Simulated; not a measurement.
# WO4H4, r2SCAN: a self-consistent calculation at fixed positions

Program: an electronic-structure code (development build), plane waves with its own PAW datasets. The system is an isolated atom, molecule or cluster in a periodic box.

## Input

Lengths are in Å, energies in eV and positions fractional. Keys for the starting density, mixing and convergence are left out.

```yaml
crystal:
  lattice:
    - [15.653969, 0.0, 0.0]
    - [0.0, 15.653969, 0.0]
    - [0.0, 0.0, 15.653969]
  atoms:
    - { symbol: W, position: [0.5, 0.5, 0.5], spin: 1 }
    - { symbol: O, position: [0.638188211, 0.5, 0.5] }
    - { symbol: H, position: [0.664379651, 0.5, 0.556215774] }
    - { symbol: O, position: [0.5, 0.638188211, 0.5] }
    - { symbol: H, position: [0.5, 0.664379651, 0.556215774] }
    - { symbol: O, position: [0.361811789, 0.5, 0.5] }
    - { symbol: H, position: [0.335620349, 0.5, 0.556215774] }
    - { symbol: O, position: [0.5, 0.361811789, 0.5] }
    - { symbol: H, position: [0.5, 0.335620349, 0.556215774] }
kpoints:
  mp_grid: { grid: [1, 1, 1], shift: [0.0, 0.0, 0.0] }
magnetization:
  spin_polarized: true
scf:
  occupations: { method: fermi_dirac }
hamiltonian:
  pseudopotentials: { kind: paw }
  xc: r2scan
basis:
  ecutwfc: 500
```

## Result

- Free energy: -12729.7813 eV per cell, -1414.4201 eV per atom (its zero depends on the PAW datasets)
- Energy extrapolated to zero smearing: -12729.7637 eV per cell
- Valence electrons: 42
- k-points at the start of the run: 1 (the crystal's symmetry wasn't imposed)
- Spin: collinear
- Total spin moment of the cell: about 2.0 μB

Electrons near each atom are the smooth valence density's integral over a sphere (radii in Å: W 1.40, O 0.95, H 0.66). The spheres may overlap, only waves up to 11 Å⁻¹ are summed, and the values aren't ionic charges. The spin moments are the program's own, from other spheres that don't overlap.

| Atom | Electrons | Spin moment, μB |
|---|---|---|
| W 1 | 11.80 | 1.06 |
| O 2 | 5.76 | -0.01 |
| H 3 | 1.03 | 0.00 |
| O 4 | 5.76 | -0.01 |
| H 5 | 1.03 | 0.00 |
| O 6 | 5.76 | -0.01 |
| H 7 | 1.03 | 0.00 |
| O 8 | 5.76 | -0.01 |
| H 9 | 1.03 | 0.00 |

Long-wave Fourier components of the smooth valence density, as its integral over the cell times exp(-iG·r), in electrons:

| h k l | d, Å | Re | Im |
|---|---|---|---|
| 0 0 1 | 15.654 | -41.1 | 1.01 |
| 0 1 0 | 15.654 | -36.0 | 0.00 |
| 1 0 0 | 15.654 | -36.0 | 0.00 |
| 0 1 1 | 11.069 | 35.2 | -0.79 |
| 0 1 -1 | 11.069 | 35.2 | 0.79 |
| 1 0 1 | 11.069 | 35.2 | -0.79 |
| 1 0 -1 | 11.069 | 35.2 | 0.79 |
| 1 1 0 | 11.069 | 30.2 | 0.00 |
| 1 -1 0 | 11.069 | 30.2 | 0.00 |
| 1 1 1 | 9.038 | -29.6 | 0.57 |
| 1 1 -1 | 9.038 | -29.6 | -0.57 |
| 1 -1 1 | 9.038 | -29.6 | 0.57 |
| 1 -1 -1 | 9.038 | -29.6 | -0.57 |
| 0 0 2 | 7.827 | 38.6 | -1.82 |

This state isn't known to be the ground state.
